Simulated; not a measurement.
# Y2Pt4Si4, r2SCAN: a self-consistent calculation at fixed positions

Program: an electronic-structure code (development build), plane waves with its own PAW datasets. The cell is a crystal's, with a point defect. It was generated, and needn't be a real material.

## Input

Lengths are in Å, energies in eV and positions fractional. Keys for the starting density, mixing and convergence are left out.

```yaml
crystal:
  lattice:
    - [-2.023767, 6.063335, 4.775986]
    - [4.202137, 0.06041, -0.01129]
    - [2.144588, 2.047792, -4.758698]
  atoms:
    - { symbol: "Y", position: [0.980901, 0.956452, 0.009747] }
    - { symbol: "Y", position: [0.482424, 0.961495, 0.494539] }
    - { symbol: Pt, position: [0.19902, 0.354397, 0.445478] }
    - { symbol: Si, position: [0.685685, 0.424271, 0.946262] }
    - { symbol: Si, position: [0.311029, 0.613275, 0.064119] }
    - { symbol: Si, position: [0.79861, 0.556896, 0.578857] }
    - { symbol: Pt, position: [0.360718, 0.18374, 0.904897] }
    - { symbol: Pt, position: [0.859221, 0.304428, 0.348527] }
    - { symbol: Pt, position: [0.132087, 0.794436, 0.608841] }
    - { symbol: Si, position: [0.66704, 0.753102, 0.165141] }
kpoints:
  mp_grid: { grid: [3, 5, 4], shift: [0.0, 0.0, 0.0] }
magnetization:
  spin_polarized: false
scf:
  occupations: { method: fermi_dirac }
  lower_state_search: "off"
hamiltonian:
  pseudopotentials: { kind: paw }
  xc: r2scan
basis:
  ecutwfc: 500
```

## Result

- Free energy: -60425.8819 eV per cell, -6042.5882 eV per atom (its zero depends on the PAW datasets)
- Energy extrapolated to zero smearing: -60425.8219 eV per cell
- Valence electrons: 110
- k-points at the start of the run: 31
- Spin: not polarised

Electrons near each atom are the smooth valence density's integral over a sphere (radii in Å: Y 1.40, Pt 1.40, Si 1.40). The spheres may overlap, only waves up to 11 Å⁻¹ are summed, and the values aren't ionic charges.

| Atom | Electrons |
|---|---|
| Y 1 | 8.97 |
| Y 2 | 8.90 |
| Pt 3 | 17.93 |
| Si 4 | 4.25 |
| Si 5 | 4.16 |
| Si 6 | 4.20 |
| Pt 7 | 17.58 |
| Pt 8 | 17.68 |
| Pt 9 | 17.69 |
| Si 10 | 4.00 |

Long-wave Fourier components of the smooth valence density, as the integral over the cell of the density times exp(-iG·r), in electrons:

| h k l | d, Å | Re | Im |
|---|---|---|---|
| 1 0 0 | 7.471 | 13.0 | -21.7 |
| 0 0 1 | 4.985 | -18.0 | -1.32 |
| 1 0 -1 | 4.757 | -29.2 | 13.3 |
| 1 -1 -1 | 3.851 | -0.24 | -19.0 |
| 0 1 0 | 3.835 | 4.63 | -15.8 |
| 2 0 0 | 3.736 | -8.57 | 7.28 |
| 1 0 1 | 3.724 | 3.53 | -0.59 |
| 0 1 1 | 3.705 | -2.18 | 8.02 |
| 1 -1 0 | 3.614 | -4.99 | -8.53 |
| 2 0 -1 | 3.451 | 0.80 | 15.0 |
| 1 1 0 | 3.240 | -5.67 | 0.52 |
| 2 -1 -1 | 3.197 | 1.01 | 19.5 |
| 1 1 1 | 2.961 | -9.08 | 4.24 |
| 2 -1 0 | 2.875 | -7.53 | -7.46 |

This state isn't known to be the ground state.
